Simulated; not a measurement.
# Fe4Si2O8, PBE +U: a self-consistent calculation at fixed positions

Program: an electronic-structure code (development build), plane waves with its own PAW datasets. The cell matches entry 9005826 of the Crystallography Open Database, at 0.991 times its volume per atom.

## Input

Lengths are in Å, energies in eV and positions fractional. Keys for the starting density, mixing and convergence are left out.

```yaml
crystal:
  lattice:
    - [0.0, 4.15696331, 4.15696331]
    - [4.15696331, 0.0, 4.15696331]
    - [4.15696331, 4.15696331, 0.0]
  atoms:
    - { symbol: Fe, position: [0.625, 0.625, 0.625] }
    - { symbol: Fe, position: [0.125, 0.625, 0.625] }
    - { symbol: Fe, position: [0.625, 0.625, 0.125] }
    - { symbol: Fe, position: [0.625, 0.125, 0.625] }
    - { symbol: Si, position: [0.0, 0.0, 0.0] }
    - { symbol: Si, position: [0.25, 0.25, 0.25] }
    - { symbol: O, position: [0.3654, 0.3654, 0.3654] }
    - { symbol: O, position: [0.3462, 0.8846, 0.8846] }
    - { symbol: O, position: [0.3654, 0.3654, 0.9038] }
    - { symbol: O, position: [0.8846, 0.3462, 0.8846] }
    - { symbol: O, position: [0.9038, 0.3654, 0.3654] }
    - { symbol: O, position: [0.8846, 0.8846, 0.8846] }
    - { symbol: O, position: [0.3654, 0.9038, 0.3654] }
    - { symbol: O, position: [0.8846, 0.8846, 0.3462] }
kpoints:
  mp_grid: { grid: [4, 4, 4], shift: [0.0, 0.0, 0.0] }
magnetization:
  spin_polarized: true
scf:
  occupations: { method: fermi_dirac }
hamiltonian:
  pseudopotentials: { kind: paw }
  xc: pbe
  hubbard:
    projectors: all-electron-ortho-atomic
    sites: [{ species: Fe, l: d, u_eff: 6.19 }]
basis:
  ecutwfc: 420
```

## Result

- Free energy: -23731.5383 eV per cell, -1695.1099 eV per atom (its zero depends on the PAW datasets)
- Energy extrapolated to zero smearing: -23731.5383 eV per cell
- Valence electrons: 120
- k-points at the start of the run: 36 (the crystal's symmetry wasn't imposed)
- Spin: collinear
- Total spin moment of the cell: about 0.0 μB

Electrons near each atom are the smooth valence density's integral over a sphere (radii in Å: Fe 1.40, Si 1.40, O 0.95). The spheres may overlap, only waves up to 11 Å⁻¹ are summed, and the values aren't ionic charges. The spin moments are the program's own, from other spheres that don't overlap.

| Atom | Electrons | Spin moment, μB |
|---|---|---|
| Fe 1 | 15.33 | -3.51 |
| Fe 2 | 15.33 | -3.51 |
| Fe 3 | 15.33 | 3.51 |
| Fe 4 | 15.33 | 3.51 |
| Si 5 | 6.63 | 0.00 |
| Si 6 | 6.63 | 0.00 |
| O 7 | 5.84 | 0.02 |
| O 8 | 5.84 | 0.02 |
| O 9 | 5.84 | -0.02 |
| O 10 | 5.84 | -0.02 |
| O 11 | 5.84 | 0.02 |
| O 12 | 5.84 | 0.02 |
| O 13 | 5.84 | -0.02 |
| O 14 | 5.84 | -0.02 |

Long-wave Fourier components of the smooth valence density, as its integral over the cell times exp(-iG·r), in electrons:

| h k l | d, Å | Re | Im |
|---|---|---|---|
| 0 0 1 | 4.800 | -14.3 | 14.3 |
| 0 1 0 | 4.800 | -14.3 | 14.3 |
| 1 0 0 | 4.800 | -14.3 | 14.3 |
| 1 1 1 | 4.800 | -14.3 | -14.3 |
| 0 1 -1 | 2.939 | 2.34 | 0.00 |
| 1 0 -1 | 2.939 | 2.35 | 0.00 |
| 1 1 2 | 2.939 | 2.35 | 0.00 |
| 1 2 1 | 2.939 | 2.35 | 0.00 |
| 1 -1 0 | 2.939 | 2.35 | 0.00 |
| 2 1 1 | 2.939 | 2.34 | 0.00 |
| 0 1 2 | 2.507 | 15.4 | 15.4 |
| 0 2 1 | 2.507 | 15.4 | 15.4 |
| 1 0 2 | 2.507 | 15.4 | 15.4 |
| 1 1 -1 | 2.507 | 15.4 | -15.4 |

This state isn't known to be the ground state.
